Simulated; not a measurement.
# AgMn3N, a composed functional: a self-consistent calculation at fixed positions

Program: an electronic-structure code (development build), plane waves with its own PAW datasets. The cell is a known structure type with other elements put in, then strained and with its atoms displaced. It was generated, and needn't be a real material.

## Input

Lengths are in Å, energies in eV and positions fractional. Keys for the starting density, mixing and convergence are left out.

```yaml
crystal:
  lattice:
    - [4.032494, 0.041623, 0.079261]
    - [0.041623, 4.13976, -0.066793]
    - [0.079261, -0.066793, 4.090916]
  atoms:
    - { symbol: Ag, position: [0.027539, 0.996542, 0.002704] }
    - { symbol: Mn, position: [0.018995, 0.48166, 0.495863] }
    - { symbol: Mn, position: [0.487808, 0.028864, 0.489067] }
    - { symbol: Mn, position: [0.496495, 0.501854, 0.012816] }
    - { symbol: "N", position: [0.4942, 0.489111, 0.481492] }
kpoints:
  mp_grid: { grid: [5, 4, 5], shift: [0.0, 0.0, 0.0] }
magnetization:
  spin_polarized: false
scf:
  occupations: { method: methfessel_paxton, width: 0.1367 }
  lower_state_search: "off"
hamiltonian:
  pseudopotentials: { kind: paw }
  xc:
    exchange: { pbe: { weight: 1.0, kappa: 1.154, mu: 0.2431 } }
    correlation: { pbe: { weight: 1.0, beta: 0.0537 } }
basis:
  ecutwfc: 420
```

## Result

- Free energy: -19743.1484 eV per cell, -3948.6297 eV per atom (its zero depends on the PAW datasets)
- Energy extrapolated to zero smearing: -19743.1521 eV per cell
- Valence electrons: 69
- k-points at the start of the run: 51
- Spin: not polarised

Electrons near each atom are the smooth valence density's integral over a sphere (radii in Å: Ag 1.40, Mn 1.40, N 1.02). The spheres may overlap, only waves up to 11 Å⁻¹ are summed, and the values aren't ionic charges.

| Atom | Electrons |
|---|---|
| Ag 1 | 18.14 |
| Mn 2 | 14.63 |
| Mn 3 | 14.59 |
| Mn 4 | 14.58 |
| N 5 | 5.01 |

Long-wave Fourier components of the smooth valence density, as its integral over the cell times exp(-iG·r), in electrons:

| h k l | d, Å | Re | Im |
|---|---|---|---|
| 0 1 0 | 4.137 | -1.12 | -3.44 |
| 0 0 1 | 4.087 | -0.98 | -2.87 |
| 1 0 0 | 4.029 | -1.26 | -5.38 |
| 0 1 -1 | 2.957 | 5.76 | 3.11 |
| 1 0 1 | 2.928 | 5.10 | 1.24 |
| 1 1 0 | 2.918 | 5.29 | -0.26 |
| 0 1 1 | 2.861 | 5.24 | 4.20 |
| 1 -1 0 | 2.856 | 5.65 | -2.35 |
| 1 0 -1 | 2.814 | 5.19 | -1.62 |
| 1 -1 1 | 2.399 | 33.2 | -1.82 |
| 1 1 1 | 2.381 | 33.8 | -3.09 |
| 1 1 -1 | 2.369 | 33.5 | -2.33 |
| 1 -1 -1 | 2.287 | 32.1 | -0.97 |
| 0 2 0 | 2.069 | 33.4 | -0.53 |

This state isn't known to be the ground state.
